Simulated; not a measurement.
# In2Nb2O8, PBE: a self-consistent calculation at fixed positions

Program: an electronic-structure code (development build), plane waves with its own PAW datasets. The cell is disordered. It was generated, and needn't be a real material.

## Input

Lengths are in Å, energies in eV and positions fractional. Keys for the starting density, mixing and convergence are left out.

```yaml
crystal:
  lattice:
    - [6.230501, -0.441167, 0.980355]
    - [0.215467, 4.4824, -0.986544]
    - [-0.391426, -0.476402, 5.238636]
  atoms:
    - { symbol: In, position: [0.553439, 0.429946, 0.744204] }
    - { symbol: In, position: [0.874957, 0.585855, 0.401296] }
    - { symbol: Nb, position: [0.308306, 0.832899, 0.5405] }
    - { symbol: Nb, position: [0.072318, 0.996456, 0.105912] }
    - { symbol: O, position: [0.037767, 0.508238, 0.75026] }
    - { symbol: O, position: [0.360235, 0.276761, 0.372435] }
    - { symbol: O, position: [0.81115, 0.25751, 0.941771] }
    - { symbol: O, position: [0.656429, 0.161612, 0.234555] }
    - { symbol: O, position: [0.321991, 0.433524, 0.107056] }
    - { symbol: O, position: [0.818355, 0.104763, 0.506267] }
    - { symbol: O, position: [0.673197, 0.919701, 0.741446] }
    - { symbol: O, position: [0.457903, 0.001494, 0.997235] }
kpoints:
  mp_grid: { grid: [3, 4, 4], shift: [0.0, 0.5, 0.0] }
magnetization:
  spin_polarized: false
scf:
  occupations: { method: fermi_dirac }
  lower_state_search: "off"
hamiltonian:
  pseudopotentials: { kind: paw }
  xc: pbe
basis:
  ecutwfc: 420
```

## Result

- Free energy: -24814.4717 eV per cell, -2067.8726 eV per atom (its zero depends on the PAW datasets)
- Energy extrapolated to zero smearing: -24814.3273 eV per cell
- Valence electrons: 100
- k-points at the start of the run: 24
- Spin: not polarised

Electrons near each atom are the smooth valence density's integral over a sphere (radii in Å: In 1.40, Nb 1.40, O 0.95). The spheres may overlap, only waves up to 11 Å⁻¹ are summed, and the values aren't ionic charges.

| Atom | Electrons |
|---|---|
| In 1 | 11.47 |
| In 2 | 11.57 |
| Nb 3 | 10.97 |
| Nb 4 | 10.89 |
| O 5 | 5.42 |
| O 6 | 5.50 |
| O 7 | 5.44 |
| O 8 | 5.40 |
| O 9 | 5.46 |
| O 10 | 5.50 |
| O 11 | 5.50 |
| O 12 | 5.45 |

Long-wave Fourier components of the smooth valence density, as its integral over the cell times exp(-iG·r), in electrons:

| h k l | d, Å | Re | Im |
|---|---|---|---|
| 1 0 0 | 6.296 | -3.88 | 4.27 |
| 0 0 1 | 5.010 | -4.88 | 1.19 |
| 0 1 0 | 4.374 | 1.92 | -8.13 |
| 1 0 1 | 4.070 | -6.76 | -11.3 |
| 0 1 -1 | 3.935 | 11.8 | -3.41 |
| 1 0 -1 | 3.786 | 5.01 | 5.04 |
| 1 -1 0 | 3.644 | -8.70 | -8.16 |
| 1 1 0 | 3.542 | 6.70 | 5.22 |
| 1 -1 1 | 3.473 | -1.01 | -1.07 |
| 1 1 -1 | 3.216 | 0.75 | -2.09 |
| 2 0 0 | 3.148 | -0.85 | 8.92 |
| 0 1 1 | 2.891 | 0.99 | -14.3 |
| 2 0 1 | 2.759 | 18.6 | -5.98 |
| 1 1 1 | 2.650 | 7.35 | 2.82 |

This state isn't known to be the ground state.
